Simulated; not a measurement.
# Mg2Ba2Si2, a composed functional: a self-consistent calculation at fixed positions

Program: an electronic-structure code (development build), plane waves with its own PAW datasets. The cell matches entry 9008329 of the Crystallography Open Database, at 1.005 times its volume per atom.

## Input

Lengths are in Å, energies in eV and positions fractional. Keys for the starting density, mixing and convergence are left out.

```yaml
crystal:
  lattice:
    - [4.61726296, 0.0, 0.0]
    - [0.0, 4.61726296, 0.0]
    - [0.0, 0.0, 7.88239903]
  atoms:
    - { symbol: Mg, position: [0.0, 0.0, 0.0] }
    - { symbol: Mg, position: [0.5, 0.5, 0.0] }
    - { symbol: Ba, position: [0.5, 0.0, 0.661] }
    - { symbol: Ba, position: [0.0, 0.5, 0.339] }
    - { symbol: Si, position: [0.5, 0.0, 0.206] }
    - { symbol: Si, position: [0.0, 0.5, 0.794] }
kpoints:
  mp_grid: { grid: [4, 4, 3], shift: [0.0, 0.0, 0.5] }
magnetization:
  spin_polarized: false
scf:
  occupations: { method: fermi_dirac }
  lower_state_search: "off"
hamiltonian:
  pseudopotentials: { kind: paw }
  xc: { exchange: r2scan, correlation: pbe }
basis:
  ecutwfc: 500
```

## Result

- Free energy: -17062.0842 eV per cell, -2843.6807 eV per atom (its zero depends on the PAW datasets)
- Energy extrapolated to zero smearing: -17062.0736 eV per cell
- Valence electrons: 48
- k-points at the start of the run: 12
- Spin: not polarised

Electrons near each atom are the smooth valence density's integral over a sphere (radii in Å: Mg 1.40, Ba 1.40, Si 1.40). The spheres may overlap, only waves up to 11 Å⁻¹ are summed, and the values aren't ionic charges.

| Atom | Electrons |
|---|---|
| Mg 1 | 8.92 |
| Mg 2 | 8.92 |
| Ba 3 | 7.38 |
| Ba 4 | 7.38 |
| Si 5 | 3.21 |
| Si 6 | 3.21 |

Long-wave Fourier components of the smooth valence density, as its integral over the cell times exp(-iG·r), in electrons:

| h k l | d, Å | Re | Im |
|---|---|---|---|
| 0 0 1 | 7.882 | 11.8 | 0.00 |
| 0 1 1 | 3.984 | 0.00 | 4.60 |
| 0 1 -1 | 3.984 | 0.00 | -4.60 |
| 1 0 1 | 3.984 | 0.00 | -4.60 |
| 1 0 -1 | 3.984 | 0.00 | 4.60 |
| 0 0 2 | 3.941 | 7.54 | 0.00 |
| 1 1 0 | 3.265 | 3.99 | 0.00 |
| 1 -1 0 | 3.265 | 3.99 | 0.00 |
| 1 1 1 | 3.016 | 17.4 | 0.00 |
| 1 1 -1 | 3.016 | 17.4 | 0.00 |
| 1 -1 1 | 3.016 | 17.4 | 0.00 |
| 1 -1 -1 | 3.016 | 17.4 | 0.00 |
| 0 1 2 | 2.998 | 0.00 | -7.27 |
| 0 1 -2 | 2.998 | 0.00 | 7.27 |

This state isn't known to be the ground state.
